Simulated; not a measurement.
# S4GaBiZn, PBE: a self-consistent calculation at fixed positions

Program: an electronic-structure code (development build), plane waves with its own PAW datasets. The cell is a known structure type with other elements put in, at an estimated volume. It was generated, and needn't be a real material.

## Input

Lengths are in Å, energies in eV and positions fractional. Keys for the starting density, mixing and convergence are left out.

```yaml
crystal:
  lattice:
    - [3.881226, 0.0, 0.0]
    - [-1.940613, 3.361241, 0.0]
    - [0.0, 0.0, 12.615223]
  atoms:
    - { symbol: S, position: [0.0, 0.0, 0.342] }
    - { symbol: S, position: [0.3333, 0.6667, 0.102] }
    - { symbol: Ga, position: [0.3333, 0.6667, 0.286] }
    - { symbol: Bi, position: [0.3333, 0.6667, 0.804] }
    - { symbol: Zn, position: [0.0, 0.0, 0.537] }
    - { symbol: S, position: [0.6667, 0.3333, 0.923] }
    - { symbol: S, position: [0.3333, 0.6667, 0.611] }
kpoints:
  mp_grid: { grid: [5, 5, 2], shift: [0.0, 0.0, 0.5] }
magnetization:
  spin_polarized: false
scf:
  occupations: { method: fermi_dirac, width: 0.1476 }
  lower_state_search: "off"
hamiltonian:
  pseudopotentials: { kind: paw }
  xc: pbe
basis:
  ecutwfc: 420
```

## Result

- Free energy: -23107.3371 eV per cell, -3301.0482 eV per atom (its zero depends on the PAW datasets)
- Energy extrapolated to zero smearing: -23107.2238 eV per cell
- Valence electrons: 64
- k-points at the start of the run: 15
- Spin: not polarised

Electrons near each atom are the smooth valence density's integral over a sphere (radii in Å: S 1.32, Ga 1.40, Bi 1.40, Zn 1.40). The spheres may overlap, only waves up to 11 Å⁻¹ are summed, and the values aren't ionic charges.

| Atom | Electrons |
|---|---|
| S 1 | 5.41 |
| S 2 | 5.03 |
| Ga 3 | 12.16 |
| Bi 4 | 12.84 |
| Zn 5 | 11.21 |
| S 6 | 5.17 |
| S 7 | 5.47 |

Long-wave Fourier components of the smooth valence density, as its integral over the cell times exp(-iG·r), in electrons:

| h k l | d, Å | Re | Im |
|---|---|---|---|
| 0 0 1 | 12.615 | -7.16 | 1.96 |
| 0 0 2 | 6.308 | -7.40 | 6.89 |
| 0 0 3 | 4.205 | -5.02 | 11.8 |
| 0 1 0 | 3.361 | -1.78 | 18.6 |
| 1 0 0 | 3.361 | -1.78 | -18.6 |
| 1 -1 0 | 3.361 | -1.80 | 18.6 |
| 0 1 1 | 3.248 | -9.75 | -2.35 |
| 0 1 -1 | 3.248 | -13.8 | -0.92 |
| 1 0 1 | 3.248 | -13.8 | 0.92 |
| 1 0 -1 | 3.248 | -9.75 | 2.35 |
| 1 -1 1 | 3.248 | -9.75 | -2.35 |
| 1 -1 -1 | 3.248 | -13.8 | -0.92 |
| 0 0 4 | 3.154 | 4.42 | -24.2 |
| 0 1 2 | 2.966 | 10.8 | -16.8 |

This state isn't known to be the ground state.
